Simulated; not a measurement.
# Sr2Au4, LDA: a self-consistent calculation at fixed positions

Program: an electronic-structure code (development build), plane waves with its own PAW datasets. The cell is strained, with displaced atoms. It was generated, and needn't be a real material.

## Input

Lengths are in Å, energies in eV and positions fractional. Keys for the starting density, mixing and convergence are left out.

```yaml
crystal:
  lattice:
    - [-2.375173, 3.782624, 4.157281]
    - [4.74846, -0.000534, -0.000591]
    - [2.374322, 3.782913, -4.15803]
  atoms:
    - { symbol: Sr, position: [0.79256, 0.534608, 0.713708] }
    - { symbol: Sr, position: [0.193053, 0.426315, 0.282868] }
    - { symbol: Au, position: [0.204152, 0.174739, 0.877281] }
    - { symbol: Au, position: [0.612294, 0.170581, 0.298382] }
    - { symbol: Au, position: [0.789646, 0.840451, 0.102898] }
    - { symbol: Au, position: [0.404625, 0.830947, 0.732922] }
kpoints:
  mp_grid: { grid: [3, 5, 3], shift: [0.0, 0.0, 0.0] }
magnetization:
  spin_polarized: false
scf:
  occupations: { method: fermi_dirac, width: 0.0267 }
  lower_state_search: "off"
hamiltonian:
  pseudopotentials: { kind: paw }
  xc: lda
basis:
  ecutwfc: 420
```

## Result

- Free energy: -58352.3910 eV per cell, -9725.3985 eV per atom (its zero depends on the PAW datasets)
- Energy extrapolated to zero smearing: -58352.3879 eV per cell
- Valence electrons: 96
- k-points at the start of the run: 23
- Spin: not polarised

Electrons near each atom are the smooth valence density's integral over a sphere (radii in Å: Sr 1.40, Au 1.40). The spheres may overlap, only waves up to 11 Å⁻¹ are summed, and the values aren't ionic charges.

| Atom | Electrons |
|---|---|
| Sr 1 | 8.03 |
| Sr 2 | 8.01 |
| Au 3 | 17.86 |
| Au 4 | 17.82 |
| Au 5 | 17.86 |
| Au 6 | 17.86 |

Long-wave Fourier components of the smooth valence density, as the integral over the cell of the density times exp(-iG·r), in electrons:

| h k l | d, Å | Re | Im |
|---|---|---|---|
| 0 0 1 | 5.596 | 14.9 | 2.19 |
| 1 0 0 | 5.595 | -12.7 | 1.78 |
| 1 0 -1 | 4.157 | -14.2 | 0.33 |
| 1 -1 -1 | 4.124 | 21.4 | 2.03 |
| 0 1 0 | 4.123 | 16.9 | -2.24 |
| 1 -1 0 | 4.022 | 1.84 | 3.12 |
| 0 1 1 | 4.021 | -1.76 | 3.02 |
| 1 0 1 | 3.783 | 32.3 | -1.95 |
| 1 -1 -2 | 2.891 | 16.4 | 2.07 |
| 2 -1 -1 | 2.891 | -17.9 | -0.18 |
| 0 1 -1 | 2.891 | 17.5 | 2.59 |
| 1 1 0 | 2.890 | -17.8 | -0.63 |
| 0 0 2 | 2.798 | -24.1 | 4.17 |
| 2 0 0 | 2.798 | -19.9 | -1.96 |

This state isn't known to be the ground state.
